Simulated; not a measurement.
# ThB6, PBE: a self-consistent calculation at fixed positions

Program: an electronic-structure code (development build), plane waves with its own PAW datasets. The cell matches entry 1009032 of the Crystallography Open Database, at 0.983 times its volume per atom.

## Input

Lengths are in Å, energies in eV and positions fractional. Keys for the starting density, mixing and convergence are left out.

```yaml
crystal:
  lattice:
    - [4.08941, 0.0, 0.0]
    - [0.0, 4.08941, 0.0]
    - [0.0, 0.0, 4.08941]
  atoms:
    - { symbol: Th, position: [0.5, 0.5, 0.5] }
    - { symbol: B, position: [0.293, 0.0, 0.0] }
    - { symbol: B, position: [0.0, 0.293, 0.0] }
    - { symbol: B, position: [0.707, 0.0, 0.0] }
    - { symbol: B, position: [0.0, 0.707, 0.0] }
    - { symbol: B, position: [0.0, 0.0, 0.293] }
    - { symbol: B, position: [0.0, 0.0, 0.707] }
kpoints:
  mp_grid: { grid: [5, 5, 5], shift: [0.5, 0.5, 0.5] }
magnetization:
  spin_polarized: false
scf:
  occupations: { method: fermi_dirac, width: 0.0195 }
  lower_state_search: "off"
hamiltonian:
  pseudopotentials: { kind: paw }
  xc: pbe
basis:
  ecutwfc: 420
```

## Result

- Free energy: -14172.2559 eV per cell, -2024.6080 eV per atom (its zero depends on the PAW datasets)
- Energy extrapolated to zero smearing: -14172.2527 eV per cell
- Valence electrons: 30
- k-points at the start of the run: 10
- Spin: not polarised

Electrons near each atom are the smooth valence density's integral over a sphere (radii in Å: Th 1.40, B 1.15). The spheres may overlap, only waves up to 11 Å⁻¹ are summed, and the values aren't ionic charges.

| Atom | Electrons |
|---|---|
| Th 1 | 8.55 |
| B 2 | 3.80 |
| B 3 | 3.80 |
| B 4 | 3.80 |
| B 5 | 3.80 |
| B 6 | 3.80 |
| B 7 | 3.80 |

Long-wave Fourier components of the smooth valence density, as its integral over the cell times exp(-iG·r), in electrons:

| h k l | d, Å | Re | Im |
|---|---|---|---|
| 0 0 1 | 4.089 | 0.75 | 0.00 |
| 0 1 0 | 4.089 | 0.75 | 0.00 |
| 1 0 0 | 4.089 | 0.75 | 0.00 |
| 0 1 1 | 2.892 | 4.77 | 0.00 |
| 0 1 -1 | 2.892 | 4.77 | 0.00 |
| 1 0 1 | 2.892 | 4.77 | 0.00 |
| 1 0 -1 | 2.892 | 4.77 | 0.00 |
| 1 1 0 | 2.892 | 4.77 | 0.00 |
| 1 -1 0 | 2.892 | 4.77 | 0.00 |
| 1 1 1 | 2.361 | -3.56 | 0.00 |
| 1 1 -1 | 2.361 | -3.56 | 0.00 |
| 1 -1 1 | 2.361 | -3.56 | 0.00 |
| 1 -1 -1 | 2.361 | -3.56 | 0.00 |
| 0 0 2 | 2.045 | 2.60 | 0.00 |

This state isn't known to be the ground state.
